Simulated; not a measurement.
# B2Lu, a composed functional: a self-consistent calculation at fixed positions

Program: an electronic-structure code (development build), plane waves with its own PAW datasets. The cell is strained, with displaced atoms. It was generated, and needn't be a real material.

## Input

Lengths are in Å, energies in eV and positions fractional. Keys for the starting density, mixing and convergence are left out.

```yaml
crystal:
  lattice:
    - [3.214296, -0.000875, 0.017197]
    - [-1.607906, 2.782327, -0.038245]
    - [0.019645, -0.039106, 3.642668]
  atoms:
    - { symbol: B, position: [0.307513, 0.674286, 0.543596] }
    - { symbol: B, position: [0.679878, 0.326438, 0.499702] }
    - { symbol: Lu, position: [0.010061, 0.981976, 0.963703] }
kpoints:
  mp_grid: { grid: [6, 6, 5], shift: [0.5, 0.0, 0.5] }
magnetization:
  spin_polarized: false
scf:
  occupations: { method: gaussian, width: 0.0102 }
  lower_state_search: "off"
hamiltonian:
  pseudopotentials: { kind: paw }
  xc: { exchange: { b88: 0.38, rpw86: 0.62 }, correlation: pbe }
basis:
  ecutwfc: 420
```

## Result

- Free energy: -15105.9890 eV per cell, -5035.3297 eV per atom (its zero depends on the PAW datasets)
- Energy extrapolated to zero smearing: -15105.9890 eV per cell
- Valence electrons: 31
- k-points at the start of the run: 90
- Spin: not polarised

Electrons near each atom are the smooth valence density's integral over a sphere (radii in Å: B 1.15, Lu 1.40). The spheres may overlap, only waves up to 11 Å⁻¹ are summed, and the values aren't ionic charges.

| Atom | Electrons |
|---|---|
| B 1 | 3.21 |
| B 2 | 3.15 |
| Lu 3 | 23.36 |

Long-wave Fourier components of the smooth valence density, as the integral over the cell of the density times exp(-iG·r), in electrons:

| h k l | d, Å | Re | Im |
|---|---|---|---|
| 0 0 1 | 3.642 | 15.0 | 4.87 |
| 1 -1 0 | 2.784 | 14.5 | -2.96 |
| 1 0 0 | 2.783 | 15.4 | -1.09 |
| 0 1 0 | 2.781 | 15.1 | 1.87 |
| 0 1 -1 | 2.234 | 14.7 | -1.45 |
| 1 -1 1 | 2.233 | 14.7 | 0.62 |
| 1 0 -1 | 2.213 | 13.6 | -3.86 |
| 1 0 1 | 2.210 | 14.4 | 2.17 |
| 1 -1 -1 | 2.191 | 13.6 | -5.13 |
| 0 1 1 | 2.188 | 13.3 | 4.46 |
| 0 0 2 | 1.821 | 10.6 | 4.73 |
| 2 -1 0 | 1.607 | 9.42 | -2.23 |
| 1 -2 0 | 1.606 | 9.32 | -2.69 |
| 1 1 0 | 1.606 | 9.64 | 0.48 |

This state isn't known to be the ground state.
